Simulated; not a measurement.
# H8Cl2N4Zn, revPBE: a self-consistent calculation at fixed positions

Program: an electronic-structure code (development build), plane waves with its own PAW datasets. The cell matches entry 2310379 of the Crystallography Open Database, at 1.028 times its volume per atom.

## Input

Lengths are in Å, energies in eV and positions fractional. Keys for the starting density, mixing and convergence are left out.

```yaml
crystal:
  lattice:
    - [4.53603, 3.996146, 0.0]
    - [4.53603, -3.996146, 0.0]
    - [1.115873, 0.0, -4.015542]
  atoms:
    - { symbol: H, position: [0.325, 0.999, 0.464] }
    - { symbol: H, position: [0.001, 0.675, 0.536] }
    - { symbol: H, position: [0.675, 0.001, 0.536] }
    - { symbol: H, position: [0.999, 0.325, 0.464] }
    - { symbol: Cl, position: [0.2868, 0.2868, 0.0] }
    - { symbol: Cl, position: [0.7132, 0.7132, 0.0] }
    - { symbol: "N", position: [0.239, 0.855, 0.619] }
    - { symbol: "N", position: [0.145, 0.761, 0.381] }
    - { symbol: "N", position: [0.761, 0.145, 0.381] }
    - { symbol: "N", position: [0.855, 0.239, 0.619] }
    - { symbol: H, position: [0.384, 0.734, 0.67] }
    - { symbol: H, position: [0.266, 0.616, 0.33] }
    - { symbol: H, position: [0.616, 0.266, 0.33] }
    - { symbol: H, position: [0.734, 0.384, 0.67] }
    - { symbol: Zn, position: [0.0, 0.0, 0.0] }
kpoints:
  mp_grid: { grid: [3, 3, 5], shift: [0.0, 0.0, 0.0] }
magnetization:
  spin_polarized: false
scf:
  occupations: { method: fermi_dirac }
  lower_state_search: "off"
hamiltonian:
  pseudopotentials: { kind: paw }
  xc: revpbe
basis:
  ecutwfc: 420
```

## Result

- Free energy: -7159.6224 eV per cell, -477.3082 eV per atom (its zero depends on the PAW datasets)
- Energy extrapolated to zero smearing: -7159.6224 eV per cell
- Valence electrons: 54
- k-points at the start of the run: 16
- Spin: not polarised

Electrons near each atom are the smooth valence density's integral over a sphere (radii in Å: H 0.66, Cl 1.28, N 1.02, Zn 1.40). The spheres may overlap, only waves up to 11 Å⁻¹ are summed, and the values aren't ionic charges.

| Atom | Electrons |
|---|---|
| H 1 | 0.84 |
| H 2 | 0.84 |
| H 3 | 0.84 |
| H 4 | 0.84 |
| Cl 5 | 6.23 |
| Cl 6 | 6.23 |
| N 7 | 5.33 |
| N 8 | 5.33 |
| N 9 | 5.33 |
| N 10 | 5.33 |
| H 11 | 0.84 |
| H 12 | 0.84 |
| H 13 | 0.84 |
| H 14 | 0.84 |
| Zn 15 | 11.29 |

Long-wave Fourier components of the smooth valence density, as its integral over the cell times exp(-iG·r), in electrons:

| h k l | d, Å | Re | Im |
|---|---|---|---|
| 0 1 0 | 5.898 | 13.6 | 0.00 |
| 1 0 0 | 5.898 | 13.6 | 0.00 |
| 1 1 0 | 4.370 | 15.1 | 0.00 |
| 0 0 1 | 4.016 | 3.83 | 0.00 |
| 1 -1 0 | 3.996 | 4.40 | 0.00 |
| 0 1 1 | 3.639 | 3.71 | 0.00 |
| 1 0 1 | 3.639 | 3.71 | 0.00 |
| 1 1 1 | 3.453 | -0.57 | 0.00 |
| 0 1 -1 | 3.071 | 2.84 | 0.00 |
| 1 0 -1 | 3.071 | 2.84 | 0.00 |
| 0 2 0 | 2.949 | -6.64 | 0.00 |
| 2 0 0 | 2.949 | -6.64 | 0.00 |
| 1 -1 1 | 2.833 | 23.1 | 0.00 |
| 1 -1 -1 | 2.833 | 23.1 | 0.00 |

This state isn't known to be the ground state.
